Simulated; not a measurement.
# Ga2S4I, PBE: a self-consistent calculation at fixed positions

Program: an electronic-structure code (development build), plane waves with its own PAW datasets. The cell is a known structure type with other elements put in, at an estimated volume. It was generated, and needn't be a real material.

## Input

Lengths are in Å, energies in eV and positions fractional. Keys for the starting density, mixing and convergence are left out.

```yaml
crystal:
  lattice:
    - [0.0, 5.342814, 0.0]
    - [5.342814, 0.0, 0.0]
    - [2.671407, 2.671407, -5.168161]
  atoms:
    - { symbol: Ga, position: [0.75, 0.25, 0.5] }
    - { symbol: S, position: [0.3738, 0.4384, 0.7104] }
    - { symbol: S, position: [0.5616, 0.0842, 0.2896] }
    - { symbol: S, position: [0.9158, 0.8512, 0.7104] }
    - { symbol: S, position: [0.1488, 0.6262, 0.2896] }
    - { symbol: Ga, position: [0.5, 0.5, 0.0] }
    - { symbol: I, position: [0.0, 0.0, 0.0] }
kpoints:
  mp_grid: { grid: [4, 4, 4], shift: [0.0, 0.0, 0.5] }
magnetization:
  spin_polarized: false
scf:
  occupations: { method: fermi_dirac }
  lower_state_search: "off"
hamiltonian:
  pseudopotentials: { kind: paw }
  xc: pbe
basis:
  ecutwfc: 420
```

## Result

- Free energy: -18684.7923 eV per cell, -2669.2560 eV per atom (its zero depends on the PAW datasets)
- Energy extrapolated to zero smearing: -18684.6901 eV per cell
- Valence electrons: 67
- k-points at the start of the run: 12
- Spin: not polarised

Electrons near each atom are the smooth valence density's integral over a sphere (radii in Å: Ga 1.40, S 1.32, I 1.40). The spheres may overlap, only waves up to 11 Å⁻¹ are summed, and the values aren't ionic charges.

| Atom | Electrons |
|---|---|
| Ga 1 | 12.07 |
| S 2 | 5.35 |
| S 3 | 5.35 |
| S 4 | 5.35 |
| S 5 | 5.35 |
| Ga 6 | 12.21 |
| I 7 | 15.21 |

Long-wave Fourier components of the smooth valence density, as its integral over the cell times exp(-iG·r), in electrons:

| h k l | d, Å | Re | Im |
|---|---|---|---|
| 0 0 1 | 5.168 | 9.28 | 0.00 |
| 0 1 0 | 4.746 | 1.70 | -8.12 |
| 0 1 1 | 4.746 | 1.70 | 8.12 |
| 1 0 0 | 4.746 | 1.70 | 8.12 |
| 1 0 1 | 4.746 | 1.70 | -8.12 |
| 1 1 1 | 3.778 | 11.4 | 0.00 |
| 1 -1 0 | 3.778 | 11.4 | 0.00 |
| 1 1 0 | 3.050 | 28.5 | 9.98 |
| 1 1 2 | 3.050 | 28.5 | -9.98 |
| 1 -1 1 | 3.050 | 28.5 | 9.98 |
| 1 -1 -1 | 3.050 | 28.5 | -9.98 |
| 0 1 2 | 2.896 | 1.55 | -9.58 |
| 0 1 -1 | 2.896 | 1.55 | 9.58 |
| 1 0 2 | 2.896 | 1.55 | 9.58 |

This state isn't known to be the ground state.
